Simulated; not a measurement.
# Ag, ωPBEh: a self-consistent calculation at fixed positions

Program: an electronic-structure code (development build), plane waves with its own PAW datasets. The system is an isolated atom, molecule or cluster in a periodic box.

## Input

Lengths are in Å, energies in eV and positions fractional. Keys for the starting density, mixing and convergence are left out.

```yaml
crystal:
  lattice:
    - [8.081628, 0.0, 0.0]
    - [0.0, 8.081628, 0.0]
    - [0.0, 0.0, 8.081628]
  atoms:
    - { symbol: Ag, position: [0.5, 0.5, 0.5], spin: 1.0 }
kpoints:
  mp_grid: { grid: [1, 1, 1], shift: [0, 0, 0] }
magnetization:
  spin_polarized: true
scf:
  occupations: { method: fermi_dirac }
hamiltonian:
  pseudopotentials: { kind: paw }
  xc: wpbeh
basis:
  ecutwfc: 420
```

## Result

- Free energy: -7588.8668 eV per cell, -7588.8668 eV per atom (its zero depends on the PAW datasets)
- Energy extrapolated to zero smearing: -7588.8667 eV per cell
- Valence electrons: 19
- k-points at the start of the run: 1
- Spin: collinear
- Total spin moment of the cell: about 1.0 μB

Electrons near each atom are the smooth valence density's integral over a sphere (radii in Å: Ag 1.40). The spheres may overlap, only waves up to 11 Å⁻¹ are summed, and the values aren't ionic charges. The spin moments are the program's own, from other spheres that don't overlap.

| Atom | Electrons | Spin moment, μB |
|---|---|---|
| Ag 1 | 17.81 | 0.98 |

Long-wave Fourier components of the smooth valence density, as its integral over the cell times exp(-iG·r), in electrons:

| h k l | d, Å | Re | Im |
|---|---|---|---|
| 0 0 1 | 8.082 | -17.8 | 0.00 |
| 0 1 0 | 8.082 | -17.8 | 0.00 |
| 1 0 0 | 8.082 | -17.8 | 0.00 |
| 0 1 1 | 5.715 | 16.8 | 0.00 |
| 0 1 -1 | 5.715 | 16.8 | 0.00 |
| 1 0 1 | 5.715 | 16.8 | 0.00 |
| 1 0 -1 | 5.715 | 16.8 | 0.00 |
| 1 1 0 | 5.715 | 16.8 | 0.00 |
| 1 -1 0 | 5.715 | 16.8 | 0.00 |
| 1 1 1 | 4.666 | -15.8 | 0.00 |
| 1 1 -1 | 4.666 | -15.8 | 0.00 |
| 1 -1 1 | 4.666 | -15.8 | 0.00 |
| 1 -1 -1 | 4.666 | -15.8 | 0.00 |
| 0 0 2 | 4.041 | 15.0 | 0.00 |

This state isn't known to be the ground state.
